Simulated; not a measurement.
# GdKS2, PBE: a self-consistent calculation at fixed positions

Program: an electronic-structure code (development build), plane waves with its own PAW datasets. The cell is a known structure type with other elements put in, then strained and with its atoms displaced. It was generated, and needn't be a real material.

## Input

Lengths are in Å, energies in eV and positions fractional. Keys for the starting density, mixing and convergence are left out.

```yaml
crystal:
  lattice:
    - [1.94927, 3.51062, 0.080709]
    - [-2.039127, 3.5625, 0.058362]
    - [0.068849, -2.217952, 7.024489]
  atoms:
    - { symbol: Gd, position: [0.502201, 0.51806, 0.500477] }
    - { symbol: K, position: [0.995565, 0.998432, 0.993862] }
    - { symbol: S, position: [0.225232, 0.223467, 0.711339] }
    - { symbol: S, position: [0.75829, 0.765644, 0.30063] }
kpoints:
  mp_grid: { grid: [5, 5, 3], shift: [0.0, 0.0, 0.0] }
magnetization:
  spin_polarized: true
scf:
  occupations: { method: tetrahedron }
hamiltonian:
  pseudopotentials: { kind: paw }
  xc: pbe
basis:
  ecutwfc: 420
```

## Result

- Free energy: -12681.5409 eV per cell, -3170.3852 eV per atom (its zero depends on the PAW datasets)
- Valence electrons: 39
- k-points at the start of the run: 38
- Spin: collinear
- Total spin moment of the cell: about 7.0 μB

Electrons near each atom are the smooth valence density's integral over a sphere (radii in Å: Gd 1.40, K 1.40, S 1.32). The spheres may overlap, only waves up to 11 Å⁻¹ are summed, and the values aren't ionic charges. The spin moments are the program's own, from other spheres that don't overlap.

| Atom | Electrons | Spin moment, μB |
|---|---|---|
| Gd 1 | 15.74 | 6.86 |
| K 2 | 7.89 | 0.00 |
| S 3 | 5.43 | -0.01 |
| S 4 | 5.44 | -0.01 |

Long-wave Fourier components of the smooth valence density, as its integral over the cell times exp(-iG·r), in electrons:

| h k l | d, Å | Re | Im |
|---|---|---|---|
| 0 0 1 | 7.066 | -11.0 | 0.47 |
| 0 0 2 | 3.533 | 11.7 | 0.81 |
| 0 1 0 | 3.470 | -4.93 | 1.41 |
| 1 1 -1 | 3.463 | -5.51 | 1.48 |
| 1 0 0 | 3.406 | -5.13 | 0.35 |
| 1 1 0 | 3.393 | 10.6 | -1.81 |
| 0 1 -1 | 3.325 | 10.4 | -1.87 |
| 1 0 -1 | 3.240 | 10.5 | -0.72 |
| 0 1 1 | 2.940 | 19.9 | -0.96 |
| 1 0 1 | 2.922 | 19.9 | 0.22 |
| 1 1 -2 | 2.888 | 19.6 | -0.61 |
| 1 1 1 | 2.769 | -2.65 | 1.75 |
| 0 1 -2 | 2.692 | -3.03 | 0.93 |
| 1 0 -2 | 2.631 | -2.98 | 0.10 |

This state isn't known to be the ground state.
